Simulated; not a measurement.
# Na2N4P2, a composed functional: a self-consistent calculation at fixed positions

Program: an electronic-structure code (development build), plane waves with its own PAW datasets. The cell is strained, with displaced atoms. It was generated, and needn't be a real material.

## Input

Lengths are in Å, energies in eV and positions fractional. Keys for the starting density, mixing and convergence are left out.

```yaml
crystal:
  lattice:
    - [-2.519443, 2.517522, 3.529024]
    - [2.517852, -2.512277, 3.524152]
    - [2.511266, 2.5041, -3.525287]
  atoms:
    - { symbol: Na, position: [0.512225, 0.528152, 0.034274] }
    - { symbol: Na, position: [0.249556, 0.75608, 0.506206] }
    - { symbol: "N", position: [0.362129, 0.263819, 0.419687] }
    - { symbol: "N", position: [0.741497, 0.116782, 0.145086] }
    - { symbol: "N", position: [0.877639, 0.026478, 0.6611] }
    - { symbol: "N", position: [0.037141, 0.651963, 0.884145] }
    - { symbol: P, position: [0.998553, 0.96974, 0.986103] }
    - { symbol: P, position: [0.762886, 0.257668, 0.477808] }
kpoints:
  mp_grid: { grid: [5, 5, 5], shift: [0.5, 0.0, 0.0] }
magnetization:
  spin_polarized: false
scf:
  occupations: { method: fermi_dirac }
  lower_state_search: "off"
hamiltonian:
  pseudopotentials: { kind: paw }
  xc: { exchange: r2scan, correlation: pbe }
basis:
  ecutwfc: 500
```

## Result

- Free energy: -6038.6794 eV per cell, -754.8349 eV per atom (its zero depends on the PAW datasets)
- Energy extrapolated to zero smearing: -6038.6794 eV per cell
- Valence electrons: 48
- k-points at the start of the run: 63
- Spin: not polarised

Electrons near each atom are the smooth valence density's integral over a sphere (radii in Å: Na 1.40, N 1.02, P 1.39). The spheres may overlap, only waves up to 11 Å⁻¹ are summed, and the values aren't ionic charges.

| Atom | Electrons |
|---|---|
| Na 1 | 8.47 |
| Na 2 | 8.41 |
| N 3 | 5.06 |
| N 4 | 5.56 |
| N 5 | 5.33 |
| N 6 | 5.49 |
| P 7 | 7.73 |
| P 8 | 7.43 |

Long-wave Fourier components of the smooth valence density, as the integral over the cell of the density times exp(-iG·r), in electrons:

| h k l | d, Å | Re | Im |
|---|---|---|---|
| 1 0 -1 | 4.096 | -1.89 | -0.05 |
| 0 1 0 | 4.094 | -0.05 | 2.32 |
| 1 0 0 | 4.094 | -0.48 | -1.39 |
| 0 1 -1 | 4.088 | -0.20 | 0.34 |
| 1 -1 0 | 3.559 | -0.25 | 1.19 |
| 0 0 1 | 3.548 | -0.38 | -0.40 |
| 1 1 -1 | 3.527 | 1.76 | 0.24 |
| 1 -1 -1 | 2.514 | 7.46 | 1.33 |
| 1 -1 1 | 2.511 | 8.24 | -0.06 |
| 2 0 -1 | 2.507 | 15.2 | -9.74 |
| 0 2 -1 | 2.503 | 13.8 | -7.86 |
| 1 1 0 | 2.502 | 15.2 | 7.40 |
| 1 1 -2 | 2.500 | 11.8 | 7.92 |
| 2 -1 -1 | 2.145 | -1.77 | -10.1 |

This state isn't known to be the ground state.
